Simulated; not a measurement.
# F6MnAg, r2SCAN +U: a self-consistent calculation at fixed positions

Program: an electronic-structure code (development build), plane waves with its own PAW datasets. The cell is a known structure type with other elements put in, at an estimated volume. It was generated, and needn't be a real material.

## Input

Lengths are in Å, energies in eV and positions fractional. Keys for the starting density, mixing and convergence are left out.

```yaml
crystal:
  lattice:
    - [5.152342, 0.0, 0.0]
    - [-2.456589, 4.530127, 0.0]
    - [-0.125593, -2.992582, 4.810281]
  atoms:
    - { symbol: F, position: [0.5802, 0.4397, 0.7236] }
    - { symbol: F, position: [0.4198, 0.5603, 0.2764] }
    - { symbol: Mn, position: [0.5, 0.0, 0.5] }
    - { symbol: F, position: [0.2685, 0.8775, 0.7277] }
    - { symbol: F, position: [0.7315, 0.1225, 0.2723] }
    - { symbol: F, position: [0.8632, 0.1258, 0.7329] }
    - { symbol: F, position: [0.1368, 0.8742, 0.2671] }
    - { symbol: Ag, position: [0.0, 0.0, 0.0] }
kpoints:
  mp_grid: { grid: [4, 5, 4], shift: [0.5, 0.5, 0.5] }
magnetization:
  spin_polarized: true
scf:
  occupations: { method: fermi_dirac }
hamiltonian:
  pseudopotentials: { kind: paw }
  xc: r2scan
  hubbard:
    projectors: all-electron-ortho-atomic
    sites: [{ species: Mn, l: d, u_eff: 1.7 }]
    double_counting: amf
total_charge: 2
basis:
  ecutwfc: 500
```

## Result

- Free energy: -16369.0475 eV per cell, -2046.1309 eV per atom (its zero depends on the PAW datasets)
- Energy extrapolated to zero smearing: -16368.9494 eV per cell
- Valence electrons: 74
- k-points at the start of the run: 40
- Spin: collinear
- Total spin moment of the cell: about 0.9 μB

Electrons near each atom are the smooth valence density's integral over a sphere (radii in Å: F 0.96, Mn 1.40, Ag 1.40). The spheres may overlap, only waves up to 11 Å⁻¹ are summed, and the values aren't ionic charges. The spin moments are the program's own, from other spheres that don't overlap.

| Atom | Electrons | Spin moment, μB |
|---|---|---|
| F 1 | 6.54 | -0.23 |
| F 2 | 6.54 | -0.23 |
| Mn 3 | 15.25 | 2.26 |
| F 4 | 6.55 | -0.11 |
| F 5 | 6.55 | -0.11 |
| F 6 | 6.56 | -0.07 |
| F 7 | 6.56 | -0.07 |
| Ag 8 | 17.39 | -0.73 |

Eigenvalues of the Hubbard occupation matrices (spin up; spin down):

- Mn 3 3d: 0.37 0.39 0.92 0.94 0.96; 0.13 0.14 0.14 0.32 0.33

Long-wave Fourier components of the smooth valence density, as its integral over the cell times exp(-iG·r), in electrons:

| h k l | d, Å | Re | Im |
|---|---|---|---|
| 0 0 1 | 4.810 | -1.96 | 0.00 |
| 0 1 -1 | 4.315 | -1.89 | 0.00 |
| 1 0 0 | 4.314 | -1.05 | 0.00 |
| 1 -1 0 | 4.246 | 0.37 | 0.00 |
| 0 1 0 | 3.846 | 31.1 | 0.00 |
| 1 0 -1 | 3.846 | 29.2 | 0.00 |
| 1 -1 1 | 3.755 | 29.8 | 0.00 |
| 0 1 -2 | 2.814 | 16.9 | 0.00 |
| 1 0 1 | 2.814 | 19.7 | 0.00 |
| 1 -1 -1 | 2.812 | 17.3 | 0.00 |
| 1 1 -1 | 2.636 | 8.56 | 0.00 |
| 1 -2 1 | 2.576 | 6.44 | 0.00 |
| 2 -1 0 | 2.575 | 5.14 | 0.00 |
| 0 1 1 | 2.441 | 5.14 | 0.00 |

This state isn't known to be the ground state.
